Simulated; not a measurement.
# SBeO4, PBE0: a self-consistent calculation at fixed positions

Program: an electronic-structure code (development build), plane waves with its own PAW datasets. The cell matches entry 1528540 of the Crystallography Open Database, at 1.036 times its volume per atom.

## Input

Lengths are in Å, energies in eV and positions fractional. Keys for the starting density, mixing and convergence are left out.

```yaml
crystal:
  lattice:
    - [0.0, 4.542647, 0.0]
    - [4.542647, 0.0, 0.0]
    - [2.271323, 2.271323, -3.490453]
  atoms:
    - { symbol: S, position: [0.0, 0.0, 0.0] }
    - { symbol: Be, position: [0.75, 0.25, 0.5] }
    - { symbol: O, position: [0.364, 0.002, 0.74] }
    - { symbol: O, position: [0.998, 0.104, 0.26] }
    - { symbol: O, position: [0.896, 0.258, 0.74] }
    - { symbol: O, position: [0.742, 0.636, 0.26] }
kpoints:
  mp_grid: { grid: [3, 3, 3], shift: [0, 0, 0] }
magnetization:
  spin_polarized: false
scf:
  occupations: { method: gaussian, width: 0.1698 }
hamiltonian:
  pseudopotentials: { kind: paw }
  xc: pbe0
basis:
  ecutwfc: 420
```

## Result

The hybrid ran on the mesh above. Its free energy and density were then corrected to a 5×5×5 mesh, by adding the change that a PBE run showed between the two meshes.

- Free energy: -3265.8095 eV per cell, -544.3016 eV per atom (its zero depends on the PAW datasets)
- Valence electrons: 32
- k-points at the start of the run: 6
- Spin: not polarised

Electrons near each atom are the smooth valence density's integral over a sphere (radii in Å: S 1.32, Be 1.31, O 0.95). The spheres may overlap, only waves up to 11 Å⁻¹ are summed, and the values aren't ionic charges.

| Atom | Electrons |
|---|---|
| S 1 | 9.38 |
| Be 2 | 5.06 |
| O 3 | 5.99 |
| O 4 | 5.99 |
| O 5 | 5.99 |
| O 6 | 5.99 |

Long-wave Fourier components of the smooth valence density, as its integral over the cell times exp(-iG·r), in electrons:

| h k l | d, Å | Re | Im |
|---|---|---|---|
| 0 1 0 | 3.808 | 8.50 | -5.10 |
| 0 1 1 | 3.808 | 8.50 | 5.10 |
| 1 0 0 | 3.808 | 8.50 | 5.10 |
| 1 0 1 | 3.808 | 8.50 | -5.10 |
| 0 0 1 | 3.490 | 0.87 | 0.00 |
| 1 1 1 | 3.212 | 3.17 | 0.00 |
| 1 -1 0 | 3.212 | 3.17 | 0.00 |
| 1 1 2 | 2.364 | 1.41 | 10.7 |
| 1 -1 1 | 2.364 | 1.41 | -10.7 |
| 1 -1 -1 | 2.364 | 1.41 | 10.7 |
| 1 1 0 | 2.364 | 1.41 | -10.7 |
| 0 2 1 | 2.271 | -5.83 | 0.00 |
| 2 0 1 | 2.271 | -5.83 | 0.00 |
| 0 1 2 | 2.071 | -3.13 | 2.36 |

This state isn't known to be the ground state.
